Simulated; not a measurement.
# Na2Cd2O6, PBE: a self-consistent calculation at fixed positions

Program: an electronic-structure code (development build), plane waves with its own PAW datasets. The cell is a known structure type with other elements put in, then strained and with its atoms displaced. It was generated, and needn't be a real material.

## Input

Lengths are in Å, energies in eV and positions fractional. Keys for the starting density, mixing and convergence are left out.

```yaml
crystal:
  lattice:
    - [4.401077, -0.012611, -0.003133]
    - [-1.586273, 5.334678, 0.017836]
    - [-0.009378, -0.01694, 7.001681]
  atoms:
    - { symbol: Na, position: [0.910159, 0.987409, 0.796895] }
    - { symbol: Na, position: [0.911769, 0.998115, 0.290412] }
    - { symbol: Cd, position: [0.589201, 0.283944, 0.05805] }
    - { symbol: Cd, position: [0.652054, 0.398655, 0.553781] }
    - { symbol: O, position: [0.954789, 0.274332, 0.04579] }
    - { symbol: O, position: [0.911606, 0.246956, 0.544926] }
    - { symbol: O, position: [0.772641, 0.629887, 0.362047] }
    - { symbol: O, position: [0.429365, 0.122772, 0.860198] }
    - { symbol: O, position: [0.432255, 0.099805, 0.251617] }
    - { symbol: O, position: [0.762814, 0.598432, 0.75388] }
kpoints:
  mp_grid: { grid: [4, 4, 3], shift: [0.0, 0.5, 0.5] }
magnetization:
  spin_polarized: false
scf:
  occupations: { method: fermi_dirac, width: 0.065 }
  lower_state_search: "off"
hamiltonian:
  pseudopotentials: { kind: paw }
  xc: pbe
total_charge: -2
basis:
  ecutwfc: 420
```

## Result

- Free energy: -22854.1284 eV per cell, -2285.4128 eV per atom (its zero depends on the PAW datasets)
- Energy extrapolated to zero smearing: -22854.0680 eV per cell
- Valence electrons: 96
- k-points at the start of the run: 24
- Spin: not polarised

Electrons near each atom are the smooth valence density's integral over a sphere (radii in Å: Na 1.40, Cd 1.40, O 0.95). The spheres may overlap, only waves up to 11 Å⁻¹ are summed, and the values aren't ionic charges.

| Atom | Electrons |
|---|---|
| Na 1 | 8.65 |
| Na 2 | 8.79 |
| Cd 3 | 21.24 |
| Cd 4 | 20.80 |
| O 5 | 5.92 |
| O 6 | 5.97 |
| O 7 | 5.68 |
| O 8 | 5.82 |
| O 9 | 5.79 |
| O 10 | 5.73 |

Long-wave Fourier components of the smooth valence density, as its integral over the cell times exp(-iG·r), in electrons:

| h k l | d, Å | Re | Im |
|---|---|---|---|
| 0 0 1 | 7.002 | 0.11 | -0.54 |
| 0 1 0 | 5.330 | -2.28 | -37.3 |
| 0 1 1 | 4.242 | 9.66 | -16.0 |
| 0 1 -1 | 4.240 | 16.2 | -4.34 |
| 1 0 0 | 4.215 | -8.69 | 39.7 |
| 1 -1 0 | 3.896 | 3.88 | -31.2 |
| 1 0 -1 | 3.614 | -2.95 | -11.9 |
| 1 0 1 | 3.608 | -9.35 | -7.31 |
| 0 0 2 | 3.501 | 6.63 | -6.49 |
| 1 -1 -1 | 3.408 | -7.55 | -2.32 |
| 1 -1 1 | 3.402 | -5.62 | 3.60 |
| 0 1 2 | 2.927 | -40.9 | -7.89 |
| 0 1 -2 | 2.925 | -3.32 | -39.2 |
| 1 1 0 | 2.922 | 20.3 | 0.97 |

This state isn't known to be the ground state.
